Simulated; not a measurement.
# As2Li2H2, r2SCAN: a self-consistent calculation at fixed positions

Program: an electronic-structure code (development build), plane waves with its own PAW datasets. The cell is disordered. It was generated, and needn't be a real material.

## Input

Lengths are in Å, energies in eV and positions fractional. Keys for the starting density, mixing and convergence are left out.

```yaml
crystal:
  lattice:
    - [4.733173, -0.332105, 0.098053]
    - [0.487214, 3.803651, 0.407954]
    - [0.256001, -0.366425, 4.924434]
  atoms:
    - { symbol: As, position: [0.42772, 0.867841, 0.630734] }
    - { symbol: As, position: [0.859814, 0.267207, 0.743102] }
    - { symbol: Li, position: [0.803333, 0.665584, 0.211648] }
    - { symbol: Li, position: [0.333791, 0.343814, 0.03834] }
    - { symbol: H, position: [0.177397, 0.545085, 0.428925] }
    - { symbol: H, position: [0.116693, 0.894627, 0.945424] }
kpoints:
  mp_grid: { grid: [4, 5, 4], shift: [0.5, 0.0, 0.0] }
magnetization:
  spin_polarized: false
scf:
  occupations: { method: fermi_dirac, width: 0.0188 }
  lower_state_search: "off"
hamiltonian:
  pseudopotentials: { kind: paw }
  xc: r2scan
basis:
  ecutwfc: 500
```

## Result

- Free energy: -10170.1808 eV per cell, -1695.0301 eV per atom (its zero depends on the PAW datasets)
- Energy extrapolated to zero smearing: -10170.1798 eV per cell
- Valence electrons: 38
- k-points at the start of the run: 40
- Spin: not polarised

Electrons near each atom are the smooth valence density's integral over a sphere (radii in Å: As 1.40, Li 1.40, H 0.66). The spheres may overlap, only waves up to 11 Å⁻¹ are summed, and the values aren't ionic charges.

| Atom | Electrons |
|---|---|
| As 1 | 13.81 |
| As 2 | 13.83 |
| Li 3 | 2.52 |
| Li 4 | 2.60 |
| H 5 | 0.57 |
| H 6 | 0.56 |

Long-wave Fourier components of the smooth valence density, as its integral over the cell times exp(-iG·r), in electrons:

| h k l | d, Å | Re | Im |
|---|---|---|---|
| 0 0 1 | 4.927 | -6.37 | 19.1 |
| 1 0 0 | 4.724 | -2.60 | 2.99 |
| 0 1 0 | 3.847 | 4.13 | -2.22 |
| 1 0 1 | 3.546 | 2.10 | 1.21 |
| 1 0 -1 | 3.288 | 9.28 | 2.48 |
| 0 1 1 | 3.084 | 0.97 | -0.03 |
| 1 1 0 | 3.069 | 2.13 | -15.0 |
| 0 1 -1 | 2.983 | -10.3 | -10.8 |
| 1 -1 0 | 2.904 | -14.8 | 7.63 |
| 1 1 1 | 2.699 | 14.5 | 13.8 |
| 1 -1 1 | 2.524 | 0.13 | -18.1 |
| 1 1 -1 | 2.520 | -11.8 | 0.53 |
| 1 -1 -1 | 2.480 | 16.0 | 10.9 |
| 0 0 2 | 2.463 | -8.30 | -9.92 |

This state isn't known to be the ground state.
